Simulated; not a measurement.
# U2Pt6, r2SCAN: a self-consistent calculation at fixed positions

Program: an electronic-structure code (development build), plane waves with its own PAW datasets. The cell matches entry 2310209 of the Crystallography Open Database, at 1.047 times its volume per atom.

## Input

Lengths are in Å, energies in eV and positions fractional. Keys for the starting density, mixing and convergence are left out.

```yaml
crystal:
  lattice:
    - [5.85308045, 0.0, 0.0]
    - [-2.92654022, 5.06891593, 0.0]
    - [0.0, 0.0, 4.9747122]
  atoms:
    - { symbol: U, position: [0.3333, 0.6667, 0.25] }
    - { symbol: U, position: [0.6666, 0.3333, 0.75] }
    - { symbol: Pt, position: [0.833, 0.666, 0.25] }
    - { symbol: Pt, position: [0.167, 0.833, 0.75] }
    - { symbol: Pt, position: [0.334, 0.167, 0.25] }
    - { symbol: Pt, position: [0.167, 0.334, 0.75] }
    - { symbol: Pt, position: [0.833, 0.167, 0.25] }
    - { symbol: Pt, position: [0.666, 0.833, 0.75] }
kpoints:
  mp_grid: { grid: [4, 4, 4], shift: [0.0, 0.0, 0.0] }
magnetization:
  spin_polarized: false
scf:
  occupations: { method: fermi_dirac, width: 0.0169 }
  lower_state_search: standard
hamiltonian:
  pseudopotentials: { kind: paw }
  xc: r2scan
basis:
  ecutwfc: 500
```

## Result

- Free energy: -103424.6953 eV per cell, -12928.0869 eV per atom (its zero depends on the PAW datasets)
- Energy extrapolated to zero smearing: -103424.6909 eV per cell
- Valence electrons: 136
- k-points at the start of the run: 21
- Spin: not polarised

Electrons near each atom are the smooth valence density's integral over a sphere (radii in Å: U 1.40, Pt 1.40). The spheres may overlap, only waves up to 11 Å⁻¹ are summed, and the values aren't ionic charges.

| Atom | Electrons |
|---|---|
| U 1 | 10.89 |
| U 2 | 10.89 |
| Pt 3 | 17.03 |
| Pt 4 | 17.03 |
| Pt 5 | 17.03 |
| Pt 6 | 17.03 |
| Pt 7 | 17.03 |
| Pt 8 | 17.03 |

Long-wave Fourier components of the smooth valence density, as the integral over the cell of the density times exp(-iG·r), in electrons:

| h k l | d, Å | Re | Im |
|---|---|---|---|
| 1 0 0 | 5.069 | 4.95 | 0.00 |
| 1 -1 0 | 5.069 | 4.95 | 0.00 |
| 0 1 0 | 5.069 | 4.96 | 0.00 |
| 1 0 1 | 3.550 | 9.79 | 0.00 |
| 1 0 -1 | 3.550 | -9.79 | 0.00 |
| 1 -1 1 | 3.550 | -9.79 | 0.00 |
| 1 -1 -1 | 3.550 | 9.79 | 0.00 |
| 0 1 1 | 3.550 | -9.78 | 0.00 |
| 0 1 -1 | 3.550 | 9.78 | 0.00 |
| 2 -1 0 | 2.926 | -11.0 | 0.01 |
| 1 1 0 | 2.926 | -11.0 | 0.00 |
| 1 -2 0 | 2.926 | -11.0 | 0.00 |
| 2 0 0 | 2.534 | -31.1 | 0.00 |
| 2 -2 0 | 2.534 | -31.1 | 0.00 |

This state isn't known to be the ground state.
